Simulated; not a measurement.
# NH2, r2SCAN: a self-consistent calculation at fixed positions

Program: an electronic-structure code (development build), plane waves with its own PAW datasets. The system is an isolated atom, molecule or cluster in a periodic box.

## Input

Lengths are in Å, energies in eV and positions fractional. Keys for the starting density, mixing and convergence are left out.

```yaml
crystal:
  lattice:
    - [10.338888, 0.0, 0.0]
    - [0.0, 9.663947, 0.0]
    - [0.0, 0.0, 9.805289]
  atoms:
    - { symbol: "N", position: [0.465068162, 0.513529435, 0.54673983], spin: 1.0 }
    - { symbol: H, position: [0.456605285, 0.537675263, 0.447925987], spin: 0.0 }
    - { symbol: H, position: [0.543394715, 0.462324737, 0.552074013], spin: 0.0 }
kpoints:
  mp_grid: { grid: [1, 1, 1], shift: [0.0, 0.0, 0.0] }
magnetization:
  spin_polarized: true
scf:
  occupations: { method: fermi_dirac }
hamiltonian:
  pseudopotentials: { kind: paw }
  xc: r2scan
basis:
  ecutwfc: 500
```

## Result

- Free energy: -415.0848 eV per cell, -138.3616 eV per atom (its zero depends on the PAW datasets)
- Energy extrapolated to zero smearing: -415.0848 eV per cell
- Valence electrons: 7
- k-points at the start of the run: 1
- Spin: collinear
- Total spin moment of the cell: about 1.0 μB

Electrons near each atom are the smooth valence density's integral over a sphere (radii in Å: N 1.02, H 0.66). The spheres may overlap, only waves up to 11 Å⁻¹ are summed, and the values aren't ionic charges. The spin moments are the program's own, from other spheres that don't overlap.

| Atom | Electrons | Spin moment, μB |
|---|---|---|
| N 1 | 5.07 | 0.21 |
| H 2 | 1.00 | -0.01 |
| H 3 | 1.11 | 0.00 |

Long-wave Fourier components of the smooth valence density, as its integral over the cell times exp(-iG·r), in electrons:

| h k l | d, Å | Re | Im |
|---|---|---|---|
| 1 0 0 | 10.339 | -6.54 | -1.18 |
| 0 0 1 | 9.805 | -6.38 | 1.54 |
| 0 1 0 | 9.664 | -6.64 | 0.46 |
| 1 0 1 | 7.114 | 6.21 | -0.37 |
| 1 0 -1 | 7.114 | 5.72 | 2.50 |
| 1 1 0 | 7.060 | 6.40 | 0.69 |
| 1 -1 0 | 7.060 | 6.01 | 1.54 |
| 0 1 1 | 6.883 | 6.02 | -1.88 |
| 0 1 -1 | 6.883 | 6.09 | 1.05 |
| 1 1 1 | 5.729 | -6.04 | 0.78 |
| 1 1 -1 | 5.729 | -5.65 | -2.02 |
| 1 -1 1 | 5.729 | -5.75 | -0.06 |
| 1 -1 -1 | 5.729 | -5.23 | -2.73 |
| 2 0 0 | 5.169 | 5.34 | 2.01 |

This state isn't known to be the ground state.
